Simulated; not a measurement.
# CsCdCl3, PBE: a self-consistent calculation at fixed positions

Program: an electronic-structure code (development build), plane waves with its own PAW datasets. The cell is strained, with displaced atoms. It was generated, and needn't be a real material.

## Input

Lengths are in Å, energies in eV and positions fractional. Keys for the starting density, mixing and convergence are left out.

```yaml
crystal:
  lattice:
    - [5.247898, -0.001889, -0.00856]
    - [-0.001889, 5.24385, 0.007128]
    - [-0.00856, 0.007128, 5.232827]
  atoms:
    - { symbol: Cs, position: [0.009211, 0.960842, 0.00272] }
    - { symbol: Cd, position: [0.454134, 0.521439, 0.444705] }
    - { symbol: Cl, position: [0.046039, 0.493325, 0.549712] }
    - { symbol: Cl, position: [0.526696, 0.074728, 0.559953] }
    - { symbol: Cl, position: [0.50341, 0.514312, 0.995974] }
kpoints:
  mp_grid: { grid: [4, 4, 4], shift: [0.0, 0.5, 0.0] }
magnetization:
  spin_polarized: false
scf:
  occupations: { method: fermi_dirac }
  lower_state_search: "off"
hamiltonian:
  pseudopotentials: { kind: paw }
  xc: pbe
basis:
  ecutwfc: 420
```

## Result

- Free energy: -17170.1860 eV per cell, -3434.0372 eV per atom (its zero depends on the PAW datasets)
- Energy extrapolated to zero smearing: -17170.1860 eV per cell
- Valence electrons: 50
- k-points at the start of the run: 32
- Spin: not polarised

Electrons near each atom are the smooth valence density's integral over a sphere (radii in Å: Cs 1.40, Cd 1.40, Cl 1.28). The spheres may overlap, only waves up to 11 Å⁻¹ are summed, and the values aren't ionic charges.

| Atom | Electrons |
|---|---|
| Cs 1 | 6.69 |
| Cd 2 | 18.87 |
| Cl 3 | 6.34 |
| Cl 4 | 6.24 |
| Cl 5 | 6.27 |

Long-wave Fourier components of the smooth valence density, as its integral over the cell times exp(-iG·r), in electrons:

| h k l | d, Å | Re | Im |
|---|---|---|---|
| 1 0 0 | 5.248 | -16.2 | -5.78 |
| 0 1 0 | 5.244 | -17.3 | 1.45 |
| 0 0 1 | 5.233 | -15.1 | -1.96 |
| 1 0 -1 | 3.712 | 14.6 | -0.02 |
| 1 -1 0 | 3.711 | 13.7 | 5.38 |
| 0 1 1 | 3.709 | 15.7 | 6.70 |
| 1 1 0 | 3.708 | 15.5 | 6.47 |
| 1 0 1 | 3.699 | 12.0 | 8.90 |
| 0 1 -1 | 3.699 | 12.6 | -3.40 |
| 1 -1 -1 | 3.033 | -0.55 | 0.47 |
| 1 1 -1 | 3.026 | 0.34 | 2.01 |
| 1 1 1 | 3.025 | -0.35 | -11.3 |
| 1 -1 1 | 3.021 | 3.20 | -12.5 |
| 2 0 0 | 2.624 | 20.2 | 3.80 |

This state isn't known to be the ground state.
